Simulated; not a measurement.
# As2Te2I2, RPBE: a self-consistent calculation at fixed positions

Program: an electronic-structure code (development build), plane waves with its own PAW datasets. The cell is a known structure type with other elements put in, at an estimated volume, with no exact symmetry. It was generated, and needn't be a real material.

## Input

Lengths are in Å, energies in eV and positions fractional. Keys for the starting density, mixing and convergence are left out.

```yaml
crystal:
  lattice:
    - [7.75147903, 0.01203031, 0.01735074]
    - [0.43741865, 6.11033178, 4.039065]
    - [-1.19900755, -1.04146751, 4.03429831]
  atoms:
    - { symbol: As, position: [0.720221, 0.504823, 0.629252] }
    - { symbol: As, position: [0.241179, 0.479222, 0.371449] }
    - { symbol: Te, position: [0.134944, 0.250233, 0.984924] }
    - { symbol: Te, position: [0.921084, 0.73466, 0.136288] }
    - { symbol: I, position: [0.649313, 0.222769, 0.219681] }
    - { symbol: I, position: [0.31159, 0.780805, 0.783208] }
kpoints:
  mp_grid: { grid: [3, 3, 5], shift: [0.5, 0.5, 0.5] }
magnetization:
  spin_polarized: false
scf:
  occupations: { method: fermi_dirac, width: 0.0374 }
  lower_state_search: "off"
hamiltonian:
  pseudopotentials: { kind: paw }
  xc: rpbe
basis:
  ecutwfc: 420
```

## Result

- Free energy: -38745.0347 eV per cell, -6457.5058 eV per atom (its zero depends on the PAW datasets)
- Energy extrapolated to zero smearing: -38745.0347 eV per cell
- Valence electrons: 96
- k-points at the start of the run: 23
- Spin: not polarised

Electrons near each atom are the smooth valence density's integral over a sphere (radii in Å: As 1.40, Te 1.40, I 1.40). The spheres may overlap, only waves up to 11 Å⁻¹ are summed, and the values aren't ionic charges.

| Atom | Electrons |
|---|---|
| As 1 | 13.44 |
| As 2 | 13.68 |
| Te 3 | 13.92 |
| Te 4 | 13.91 |
| I 5 | 15.01 |
| I 6 | 15.03 |

Long-wave Fourier components of the smooth valence density, as its integral over the cell times exp(-iG·r), in electrons:

| h k l | d, Å | Re | Im |
|---|---|---|---|
| 1 0 0 | 7.362 | 5.47 | -6.02 |
| 0 1 0 | 6.924 | -23.0 | -1.43 |
| 1 1 0 | 5.489 | 4.09 | 4.61 |
| 1 -1 0 | 4.691 | -7.49 | -6.35 |
| 0 1 1 | 4.037 | 0.45 | -1.97 |
| 1 0 -1 | 4.028 | 3.40 | 1.00 |
| 0 0 1 | 3.941 | 7.82 | -7.50 |
| 1 -1 -1 | 3.930 | 4.37 | 2.22 |
| 2 0 0 | 3.681 | -28.8 | -9.87 |
| 2 1 0 | 3.483 | -19.6 | 7.48 |
| 0 2 0 | 3.462 | -20.6 | 0.66 |
| 1 2 0 | 3.340 | 4.33 | 3.25 |
| 1 1 1 | 3.247 | 27.5 | 6.53 |
| 2 0 -1 | 3.231 | 22.3 | 6.75 |

This state isn't known to be the ground state.
